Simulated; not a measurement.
# Au2I6Cs2, PBE: a self-consistent calculation at fixed positions

Program: an electronic-structure code (development build), plane waves with its own PAW datasets. The cell is strained, with displaced atoms. It was generated, and needn't be a real material.

## Input

Lengths are in Å, energies in eV and positions fractional. Keys for the starting density, mixing and convergence are left out.

```yaml
crystal:
  lattice:
    - [-0.070831, 8.420411, 0.02099]
    - [8.263154, -0.070831, -0.015886]
    - [4.107755, 4.159471, -6.014043]
  atoms:
    - { symbol: Au, position: [0.989745, 0.974356, 0.088089] }
    - { symbol: Au, position: [0.4734, 0.473333, 0.049766] }
    - { symbol: I, position: [0.223168, 0.233465, 0.987136] }
    - { symbol: I, position: [0.18628, 0.787207, 0.989031] }
    - { symbol: I, position: [0.730483, 0.789772, 0.039873] }
    - { symbol: I, position: [0.756716, 0.222256, 0.017518] }
    - { symbol: I, position: [0.689623, 0.673401, 0.59701] }
    - { symbol: I, position: [0.254301, 0.291874, 0.420802] }
    - { symbol: Cs, position: [0.775448, 0.216828, 0.487925] }
    - { symbol: Cs, position: [0.235053, 0.725893, 0.521402] }
kpoints:
  mp_grid: { grid: [3, 3, 3], shift: [0.0, 0.0, 0.5] }
magnetization:
  spin_polarized: false
scf:
  occupations: { method: fermi_dirac }
  lower_state_search: "off"
hamiltonian:
  pseudopotentials: { kind: paw }
  xc: pbe
basis:
  ecutwfc: 420
```

## Result

- Free energy: -82722.2072 eV per cell, -8272.2207 eV per atom (its zero depends on the PAW datasets)
- Energy extrapolated to zero smearing: -82722.1915 eV per cell
- Valence electrons: 158
- k-points at the start of the run: 14
- Spin: not polarised

Electrons near each atom are the smooth valence density's integral over a sphere (radii in Å: Au 1.40, I 1.40, Cs 1.40). The spheres may overlap, only waves up to 11 Å⁻¹ are summed, and the values aren't ionic charges.

| Atom | Electrons |
|---|---|
| Au 1 | 18.08 |
| Au 2 | 18.04 |
| I 3 | 15.24 |
| I 4 | 15.21 |
| I 5 | 15.05 |
| I 6 | 15.05 |
| I 7 | 15.10 |
| I 8 | 15.38 |
| Cs 9 | 6.67 |
| Cs 10 | 6.67 |

Long-wave Fourier components of the smooth valence density, as the integral over the cell of the density times exp(-iG·r), in electrons:

| h k l | d, Å | Re | Im |
|---|---|---|---|
| 1 0 0 | 6.915 | 3.13 | -1.55 |
| 1 0 1 | 6.882 | 2.32 | -4.88 |
| 0 1 1 | 6.823 | 5.06 | -6.35 |
| 0 1 0 | 6.799 | 0.84 | -1.83 |
| 0 0 1 | 6.016 | 50.1 | -15.1 |
| 1 -1 0 | 5.948 | 51.5 | 3.80 |
| 1 1 1 | 5.848 | 49.3 | 4.21 |
| 1 -1 -1 | 4.243 | 12.4 | 8.02 |
| 1 -1 1 | 4.217 | 19.3 | -16.7 |
| 2 0 1 | 4.210 | 16.5 | -11.7 |
| 1 1 0 | 4.195 | 17.2 | 5.38 |
| 1 1 2 | 4.192 | 14.2 | -13.6 |
| 0 2 1 | 4.131 | 16.6 | 11.1 |
| 1 0 -1 | 3.628 | 12.6 | 5.02 |

This state isn't known to be the ground state.
